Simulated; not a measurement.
# O3LaV, r2SCAN: a self-consistent calculation at fixed positions

Program: an electronic-structure code (development build), plane waves with its own PAW datasets. The cell is strained, with displaced atoms. It was generated, and needn't be a real material.

## Input

Lengths are in Å, energies in eV and positions fractional. Keys for the starting density, mixing and convergence are left out.

```yaml
crystal:
  lattice:
    - [3.933844, -0.080999, 0.039458]
    - [-0.080999, 4.067245, -0.025303]
    - [0.039458, -0.025303, 4.008365]
  atoms:
    - { symbol: O, position: [0.500178, 0.491291, 0.001633] }
    - { symbol: O, position: [0.996358, 0.5059, 0.494238] }
    - { symbol: O, position: [0.510226, 0.998273, 0.496817] }
    - { symbol: La, position: [0.003489, 0.002496, 0.99579] }
    - { symbol: V, position: [0.49849, 0.490225, 0.511104] }
kpoints:
  mp_grid: { grid: [5, 5, 5], shift: [0.5, 0.5, 0.0] }
magnetization:
  spin_polarized: false
scf:
  occupations: { method: fermi_dirac, width: 0.0139 }
  lower_state_search: "off"
hamiltonian:
  pseudopotentials: { kind: paw }
  xc: r2scan
basis:
  ecutwfc: 500
```

## Result

- Free energy: -10894.9229 eV per cell, -2178.9846 eV per atom (its zero depends on the PAW datasets)
- Energy extrapolated to zero smearing: -10894.9215 eV per cell
- Valence electrons: 42
- k-points at the start of the run: 63
- Spin: not polarised

Electrons near each atom are the smooth valence density's integral over a sphere (radii in Å: O 0.95, La 1.40, V 1.40). The spheres may overlap, only waves up to 11 Å⁻¹ are summed, and the values aren't ionic charges.

| Atom | Electrons |
|---|---|
| O 1 | 5.71 |
| O 2 | 5.72 |
| O 3 | 5.70 |
| La 4 | 8.03 |
| V 5 | 12.93 |

Long-wave Fourier components of the smooth valence density, as the integral over the cell of the density times exp(-iG·r), in electrons:

| h k l | d, Å | Re | Im |
|---|---|---|---|
| 0 1 0 | 4.064 | -9.06 | -0.74 |
| 0 0 1 | 4.008 | -9.09 | 0.50 |
| 1 0 0 | 3.931 | -9.11 | 0.24 |
| 1 -1 0 | 2.884 | 7.33 | -0.62 |
| 0 1 -1 | 2.871 | 7.19 | 0.33 |
| 0 1 1 | 2.837 | 7.15 | -0.37 |
| 1 0 1 | 2.834 | 7.16 | -0.87 |
| 1 0 -1 | 2.779 | 6.92 | 0.11 |
| 1 1 0 | 2.770 | 6.90 | 0.95 |
| 1 -1 1 | 2.367 | 6.86 | 0.79 |
| 1 -1 -1 | 2.316 | 6.57 | -0.62 |
| 1 1 1 | 2.285 | 6.42 | 0.08 |
| 1 1 -1 | 2.273 | 6.41 | -1.28 |
| 0 2 0 | 2.032 | 16.5 | 0.84 |

This state isn't known to be the ground state.
